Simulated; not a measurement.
# Te2Ni2Lu7, a composed functional +U: a self-consistent calculation at fixed positions

Program: an electronic-structure code (development build), plane waves with its own PAW datasets. The cell is strained, with displaced atoms. It was generated, and needn't be a real material.

## Input

Lengths are in Å, energies in eV and positions fractional. Keys for the starting density, mixing and convergence are left out.

```yaml
crystal:
  lattice:
    - [-1.867392, 7.339809, 4.632021]
    - [3.868108, 0.021056, 0.020395]
    - [1.950615, 7.375049, -4.654842]
  atoms:
    - { symbol: Te, position: [0.336443, 0.337615, 0.659764] }
    - { symbol: Ni, position: [0.308184, 0.084229, 0.164589] }
    - { symbol: Ni, position: [0.823759, 0.096907, 0.696328] }
    - { symbol: Te, position: [0.732857, 0.249744, 0.258192] }
    - { symbol: Lu, position: [0.083513, 0.739744, 0.632328] }
    - { symbol: Lu, position: [0.378594, 0.740687, 0.918458] }
    - { symbol: Lu, position: [0.99513, 0.007797, 0.999228] }
    - { symbol: Lu, position: [0.73129, 0.602124, 0.546333] }
    - { symbol: Lu, position: [0.431796, 0.567376, 0.300132] }
    - { symbol: Lu, position: [0.681403, 0.35653, 0.937534] }
    - { symbol: Lu, position: [0.0722, 0.389889, 0.299562] }
kpoints:
  mp_grid: { grid: [3, 5, 3], shift: [0.5, 0.5, 0.5] }
magnetization:
  spin_polarized: false
scf:
  occupations: { method: fermi_dirac }
  lower_state_search: "off"
hamiltonian:
  pseudopotentials: { kind: paw }
  xc: { exchange: rpw86, correlation: vwn5 }
  hubbard:
    projectors: all-electron-ortho-atomic
    sites: [{ species: Ni, l: d, u_eff: 2.35 }]
basis:
  ecutwfc: 420
```

## Result

- Free energy: -130187.0271 eV per cell, -11835.1843 eV per atom (its zero depends on the PAW datasets)
- Energy extrapolated to zero smearing: -130186.8868 eV per cell
- Valence electrons: 243
- k-points at the start of the run: 23
- Spin: not polarised

Electrons near each atom are the smooth valence density's integral over a sphere (radii in Å: Te 1.40, Ni 1.38, Lu 1.40). The spheres may overlap, only waves up to 11 Å⁻¹ are summed, and the values aren't ionic charges.

| Atom | Electrons |
|---|---|
| Te 1 | 14.44 |
| Ni 2 | 17.84 |
| Ni 3 | 17.81 |
| Te 4 | 14.39 |
| Lu 5 | 22.91 |
| Lu 6 | 22.91 |
| Lu 7 | 22.85 |
| Lu 8 | 22.97 |
| Lu 9 | 22.99 |
| Lu 10 | 22.99 |
| Lu 11 | 22.99 |

Eigenvalues of the Hubbard occupation matrices (for one spin):

- Ni 2 3d: 0.86 0.89 0.90 0.91 0.91
- Ni 3 3d: 0.86 0.89 0.90 0.91 0.92

Long-wave Fourier components of the smooth valence density, as the integral over the cell of the density times exp(-iG·r), in electrons:

| h k l | d, Å | Re | Im |
|---|---|---|---|
| 0 0 1 | 7.877 | 7.35 | -0.78 |
| 1 0 0 | 7.854 | 6.40 | -1.33 |
| 1 0 1 | 7.357 | -33.4 | 0.92 |
| 1 0 -1 | 4.653 | 8.49 | -18.8 |
| 1 0 2 | 4.345 | -0.40 | -1.98 |
| 2 0 1 | 4.333 | 9.05 | -2.33 |
| 0 0 2 | 3.938 | -9.04 | -8.71 |
| 2 0 0 | 3.927 | -13.8 | 13.8 |
| 0 1 1 | 3.751 | 11.6 | -0.17 |
| 1 -1 0 | 3.731 | 5.50 | 0.02 |
| 2 0 2 | 3.679 | 0.68 | 9.35 |
| 0 1 0 | 3.585 | -22.8 | -7.13 |
| 1 -1 -1 | 3.558 | -26.9 | 2.00 |
| 1 1 1 | 3.235 | 16.2 | 2.18 |

This state isn't known to be the ground state. Spin polarisation was switched off, and a magnetic state may lie much lower.
